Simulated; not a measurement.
# Cu2S2, PBE +U: a self-consistent calculation at fixed positions

Program: an electronic-structure code (development build), plane waves with its own PAW datasets. The cell is a known structure type with other elements put in, at an estimated volume. It was generated, and needn't be a real material.

## Input

Lengths are in Å, energies in eV and positions fractional. Keys for the starting density, mixing and convergence are left out.

```yaml
crystal:
  lattice:
    - [2.4694964, 2.4694964, 0.0]
    - [-2.4694964, 2.4694964, 0.0]
    - [0.0, 0.0, 4.93899279]
  atoms:
    - { symbol: Cu, position: [0.0, 0.0, 0.0], spin: 1.0 }
    - { symbol: Cu, position: [0.5, 0.5, 0.5], spin: 1.0 }
    - { symbol: S, position: [0.0, 0.0, 0.5] }
    - { symbol: S, position: [0.5, 0.5, 0.0] }
kpoints:
  mp_grid: { grid: [5, 5, 4], shift: [0.5, 0.5, 0.0] }
magnetization:
  spin_polarized: true
scf:
  occupations: { method: fermi_dirac, width: 0.0159 }
hamiltonian:
  pseudopotentials: { kind: paw }
  xc: pbe
  hubbard:
    projectors: all-electron-ortho-atomic
    sites: [{ species: Cu, l: d, u_eff: 3.13 }]
basis:
  ecutwfc: 420
```

## Result

- Free energy: -15053.7573 eV per cell, -3763.4393 eV per atom (its zero depends on the PAW datasets)
- Energy extrapolated to zero smearing: -15053.7564 eV per cell
- Valence electrons: 50
- k-points at the start of the run: 18
- Spin: collinear, with every site's spin moment under 0.01 μB

Electrons near each atom are the smooth valence density's integral over a sphere (radii in Å: Cu 1.40, S 1.32). The spheres may overlap, only waves up to 11 Å⁻¹ are summed, and the values aren't ionic charges.

| Atom | Electrons |
|---|---|
| Cu 1 | 18.45 |
| Cu 2 | 18.45 |
| S 3 | 5.36 |
| S 4 | 5.36 |

Long-wave Fourier components of the smooth valence density, as its integral over the cell times exp(-iG·r), in electrons:

| h k l | d, Å | Re | Im |
|---|---|---|---|
| 0 1 1 | 2.852 | 23.7 | 0.00 |
| 0 1 -1 | 2.852 | 23.7 | 0.00 |
| 1 0 1 | 2.852 | 23.7 | 0.00 |
| 1 0 -1 | 2.852 | 23.7 | 0.00 |
| 1 1 0 | 2.470 | 29.7 | 0.00 |
| 1 -1 0 | 2.470 | 29.7 | 0.00 |
| 0 0 2 | 2.470 | 29.6 | 0.00 |
| 0 2 0 | 1.746 | 21.0 | 0.00 |
| 2 0 0 | 1.746 | 21.0 | 0.00 |
| 1 1 2 | 1.746 | 21.0 | 0.00 |
| 1 1 -2 | 1.746 | 21.0 | 0.00 |
| 1 -1 2 | 1.746 | 21.0 | 0.00 |
| 1 -1 -2 | 1.746 | 21.0 | 0.00 |
| 1 2 1 | 1.489 | 17.2 | 0.00 |

This state isn't known to be the ground state.
